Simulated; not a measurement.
# TaF3K, PBE: a self-consistent calculation at fixed positions

Program: an electronic-structure code (development build), plane waves with its own PAW datasets. The cell is a known structure type with other elements put in, at an estimated volume. It was generated, and needn't be a real material.

## Input

Lengths are in Å, energies in eV and positions fractional. Keys for the starting density, mixing and convergence are left out.

```yaml
crystal:
  lattice:
    - [4.178752, 0.0, 0.0]
    - [0.0, 4.178752, 0.0]
    - [0.0, 0.0, 4.178752]
  atoms:
    - { symbol: Ta, position: [0.5, 0.5, 0.5] }
    - { symbol: F, position: [0.5, 0.5, 0.0] }
    - { symbol: F, position: [0.0, 0.5, 0.5] }
    - { symbol: F, position: [0.5, 0.0, 0.5] }
    - { symbol: K, position: [0.0, 0.0, 0.0] }
kpoints:
  mp_grid: { grid: [4, 4, 4], shift: [0.0, 0.0, 0.0] }
magnetization:
  spin_polarized: false
scf:
  occupations: { method: fermi_dirac, width: 0.0258 }
  lower_state_search: "off"
hamiltonian:
  pseudopotentials: { kind: paw }
  xc: pbe
basis:
  ecutwfc: 420
```

## Result

- Free energy: -13895.4716 eV per cell, -2779.0943 eV per atom (its zero depends on the PAW datasets)
- Energy extrapolated to zero smearing: -13895.4587 eV per cell
- Valence electrons: 43
- k-points at the start of the run: 10
- Spin: not polarised

Electrons near each atom are the smooth valence density's integral over a sphere (radii in Å: Ta 1.40, F 0.96, K 1.40). The spheres may overlap, only waves up to 11 Å⁻¹ are summed, and the values aren't ionic charges.

| Atom | Electrons |
|---|---|
| Ta 1 | 11.60 |
| F 2 | 6.76 |
| F 3 | 6.76 |
| F 4 | 6.76 |
| K 5 | 7.87 |

Long-wave Fourier components of the smooth valence density, as its integral over the cell times exp(-iG·r), in electrons:

| h k l | d, Å | Re | Im |
|---|---|---|---|
| 0 0 1 | 4.179 | -8.68 | 0.00 |
| 0 1 0 | 4.179 | -8.68 | 0.00 |
| 1 0 0 | 4.179 | -8.68 | 0.00 |
| 0 1 1 | 2.955 | 6.10 | 0.00 |
| 0 1 -1 | 2.955 | 6.10 | 0.00 |
| 1 0 1 | 2.955 | 6.10 | 0.00 |
| 1 0 -1 | 2.955 | 6.10 | 0.00 |
| 1 1 0 | 2.955 | 6.10 | 0.00 |
| 1 -1 0 | 2.955 | 6.10 | 0.00 |
| 1 1 1 | 2.413 | 13.2 | 0.00 |
| 1 1 -1 | 2.413 | 13.2 | 0.00 |
| 1 -1 1 | 2.413 | 13.2 | 0.00 |
| 1 -1 -1 | 2.413 | 13.2 | 0.00 |
| 0 0 2 | 2.089 | 19.5 | 0.00 |

This state isn't known to be the ground state.
